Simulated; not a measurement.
# Ge2CsRh2, PBEsol with spin-orbit coupling: a self-consistent calculation at fixed positions

Program: an electronic-structure code (development build), plane waves with its own PAW datasets. The cell is a known structure type with other elements put in, then strained and with its atoms displaced. It was generated, and needn't be a real material.

## Input

Lengths are in Å, energies in eV and positions fractional. Keys for the starting density, mixing and convergence are left out.

```yaml
crystal:
  lattice:
    - [0.068504, 4.312122, -0.034031]
    - [4.260945, 0.068504, -0.036134]
    - [2.207616, 2.230707, -5.112947]
  atoms:
    - { symbol: Ge, position: [0.393189, 0.356897, 0.255043] }
    - { symbol: Ge, position: [0.601865, 0.630789, 0.771778] }
    - { symbol: Cs, position: [0.022302, 0.020201, 0.003907] }
    - { symbol: Rh, position: [0.750358, 0.250844, 0.509592], spin: 1, spin_axis: [0.36798, 0.37183, -0.85225] }
    - { symbol: Rh, position: [0.246633, 0.725477, 0.526521], spin: 1, spin_axis: [0.36798, 0.37183, -0.85225] }
kpoints:
  mp_grid: { grid: [5, 5, 4], shift: [0.5, 0.0, 0.5] }
magnetization:
  noncollinear: true
  spin_orbit: true
scf:
  occupations: { method: fermi_dirac }
hamiltonian:
  pseudopotentials: { kind: paw_fr }
  xc: pbesol
basis:
  ecutwfc: 420
```

## Result

- Free energy: -26778.6088 eV per cell, -5355.7218 eV per atom (its zero depends on the PAW datasets)
- Energy extrapolated to zero smearing: -26778.5717 eV per cell
- Valence electrons: 71
- k-points at the start of the run: 100
- Spin: spinor wavefunctions, with every site's spin moment under 0.01 μB

Electrons near each atom are the smooth valence density's integral over a sphere (radii in Å: Ge 1.40, Cs 1.40, Rh 1.40). The spheres may overlap, only waves up to 11 Å⁻¹ are summed, and the values aren't ionic charges.

| Atom | Electrons |
|---|---|
| Ge 1 | 13.24 |
| Ge 2 | 13.31 |
| Cs 3 | 6.83 |
| Rh 4 | 16.35 |
| Rh 5 | 16.35 |

Long-wave Fourier components of the smooth valence density, as its integral over the cell times exp(-iG·r), in electrons:

| h k l | d, Å | Re | Im |
|---|---|---|---|
| 0 0 1 | 5.077 | -21.3 | 2.99 |
| 1 0 1 | 3.990 | -8.67 | 0.10 |
| 0 1 1 | 3.951 | -12.2 | 0.07 |
| 1 0 0 | 3.946 | -12.6 | -0.91 |
| 0 1 0 | 3.904 | -11.8 | -1.28 |
| 1 1 1 | 3.079 | 0.72 | -0.82 |
| 1 -1 0 | 2.982 | 0.56 | 0.91 |
| 1 0 2 | 2.682 | 13.3 | -2.03 |
| 0 1 2 | 2.671 | 12.9 | -1.81 |
| 1 1 2 | 2.660 | 21.9 | -3.52 |
| 1 0 -1 | 2.642 | 11.0 | 0.62 |
| 0 1 -1 | 2.629 | 17.4 | 1.83 |
| 1 1 0 | 2.606 | 21.6 | 1.07 |
| 1 -1 -1 | 2.573 | 24.9 | 1.19 |

This state isn't known to be the ground state.
